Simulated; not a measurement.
# Se2Bi4, a composed functional: a self-consistent calculation at fixed positions

Program: an electronic-structure code (development build), plane waves with its own PAW datasets. The cell is a known structure type with other elements put in, at an estimated volume. It was generated, and needn't be a real material.

## Input

Lengths are in Å, energies in eV and positions fractional. Keys for the starting density, mixing and convergence are left out.

```yaml
crystal:
  lattice:
    - [6.338459, 0.0, 0.0]
    - [-3.16923, 5.48927, 0.0]
    - [0.0, 0.0, 8.280062]
  atoms:
    - { symbol: Se, position: [0.3333, 0.6667, 0.25] }
    - { symbol: Se, position: [0.6666, 0.3333, 0.75] }
    - { symbol: Bi, position: [0.0, 0.0, 0.0] }
    - { symbol: Bi, position: [0.0, 0.0, 0.5] }
    - { symbol: Bi, position: [0.6667, 0.3333, 0.25] }
    - { symbol: Bi, position: [0.3334, 0.6667, 0.75] }
kpoints:
  mp_grid: { grid: [4, 4, 2], shift: [0.0, 0.0, 0.5] }
magnetization:
  spin_polarized: false
scf:
  occupations: { method: fermi_dirac }
  lower_state_search: "off"
hamiltonian:
  pseudopotentials: { kind: paw }
  xc: { exchange: { slater: 0.29, rpbe: 0.71 }, correlation: pbe }
basis:
  ecutwfc: 420
```

## Result

- Free energy: -60024.0940 eV per cell, -10004.0157 eV per atom (its zero depends on the PAW datasets)
- Energy extrapolated to zero smearing: -60023.9347 eV per cell
- Valence electrons: 92
- k-points at the start of the run: 7
- Spin: not polarised

Electrons near each atom are the smooth valence density's integral over a sphere (radii in Å: Se 1.40, Bi 1.40). The spheres may overlap, only waves up to 11 Å⁻¹ are summed, and the values aren't ionic charges.

| Atom | Electrons |
|---|---|
| Se 1 | 14.56 |
| Se 2 | 14.56 |
| Bi 3 | 12.52 |
| Bi 4 | 12.52 |
| Bi 5 | 12.48 |
| Bi 6 | 12.48 |

Long-wave Fourier components of the smooth valence density, as its integral over the cell times exp(-iG·r), in electrons:

| h k l | d, Å | Re | Im |
|---|---|---|---|
| 0 1 0 | 5.489 | -2.16 | 0.00 |
| 1 -1 0 | 5.489 | -2.17 | 0.00 |
| 1 0 0 | 5.489 | -2.17 | 0.00 |
| 0 1 1 | 4.575 | 4.29 | 0.00 |
| 0 1 -1 | 4.575 | -4.29 | 0.00 |
| 1 -1 1 | 4.575 | 4.29 | 0.01 |
| 1 -1 -1 | 4.575 | -4.29 | -0.01 |
| 1 0 1 | 4.575 | -4.29 | -0.01 |
| 1 0 -1 | 4.575 | 4.29 | 0.01 |
| 0 0 2 | 4.140 | -25.5 | 0.00 |
| 0 1 2 | 3.305 | 37.1 | 0.00 |
| 0 1 -2 | 3.305 | 37.1 | 0.00 |
| 1 -1 2 | 3.305 | 37.1 | 0.00 |
| 1 -1 -2 | 3.305 | 37.1 | 0.00 |

This state isn't known to be the ground state.
